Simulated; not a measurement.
# Sr2W2I2, PBE: a self-consistent calculation at fixed positions

Program: an electronic-structure code (development build), plane waves with its own PAW datasets. The cell is a known structure type with other elements put in, then strained and with its atoms displaced. It was generated, and needn't be a real material.

## Input

Lengths are in Å, energies in eV and positions fractional. Keys for the starting density, mixing and convergence are left out.

```yaml
crystal:
  lattice:
    - [4.488677, -0.001687, -0.015818]
    - [-0.001687, 4.512209, -0.010641]
    - [-0.03058, -0.02057, 8.715673]
  atoms:
    - { symbol: Sr, position: [0.032315, 0.542072, 0.227637] }
    - { symbol: Sr, position: [0.522214, 0.945495, 0.790185] }
    - { symbol: W, position: [0.982999, 0.976002, 0.002211] }
    - { symbol: W, position: [0.516752, 0.476613, 0.007347] }
    - { symbol: I, position: [0.028666, 0.521001, 0.69276] }
    - { symbol: I, position: [0.453826, 0.002041, 0.301783] }
kpoints:
  mp_grid: { grid: [4, 4, 2], shift: [0.0, 0.5, 0.5] }
magnetization:
  spin_polarized: false
scf:
  occupations: { method: fermi_dirac, width: 0.1493 }
  lower_state_search: "off"
hamiltonian:
  pseudopotentials: { kind: paw }
  xc: pbe
basis:
  ecutwfc: 420
```

## Result

- Free energy: -42877.2666 eV per cell, -7146.2111 eV per atom (its zero depends on the PAW datasets)
- Energy extrapolated to zero smearing: -42876.9447 eV per cell
- Valence electrons: 82
- k-points at the start of the run: 16
- Spin: not polarised

Electrons near each atom are the smooth valence density's integral over a sphere (radii in Å: Sr 1.40, W 1.40, I 1.40). The spheres may overlap, only waves up to 11 Å⁻¹ are summed, and the values aren't ionic charges.

| Atom | Electrons |
|---|---|
| Sr 1 | 8.36 |
| Sr 2 | 8.36 |
| W 3 | 12.24 |
| W 4 | 12.22 |
| I 5 | 15.12 |
| I 6 | 15.14 |

Long-wave Fourier components of the smooth valence density, as its integral over the cell times exp(-iG·r), in electrons:

| h k l | d, Å | Re | Im |
|---|---|---|---|
| 0 0 1 | 8.715 | 18.7 | -1.14 |
| 0 1 0 | 4.512 | -0.07 | 5.71 |
| 1 0 0 | 4.489 | 0.30 | -4.34 |
| 0 0 2 | 4.358 | -11.9 | -0.55 |
| 0 1 -1 | 4.015 | 3.11 | 11.7 |
| 1 0 -1 | 4.002 | 2.15 | -6.96 |
| 0 1 1 | 3.999 | -1.13 | -11.1 |
| 1 0 1 | 3.979 | -4.48 | 15.1 |
| 1 -1 0 | 3.183 | -14.8 | -2.93 |
| 1 1 0 | 3.181 | -14.3 | 3.89 |
| 0 1 -2 | 3.142 | -0.53 | -21.0 |
| 1 0 -2 | 3.138 | -0.18 | 22.1 |
| 0 1 2 | 3.127 | 0.57 | 13.8 |
| 1 0 2 | 3.116 | -0.04 | -10.3 |

This state isn't known to be the ground state.
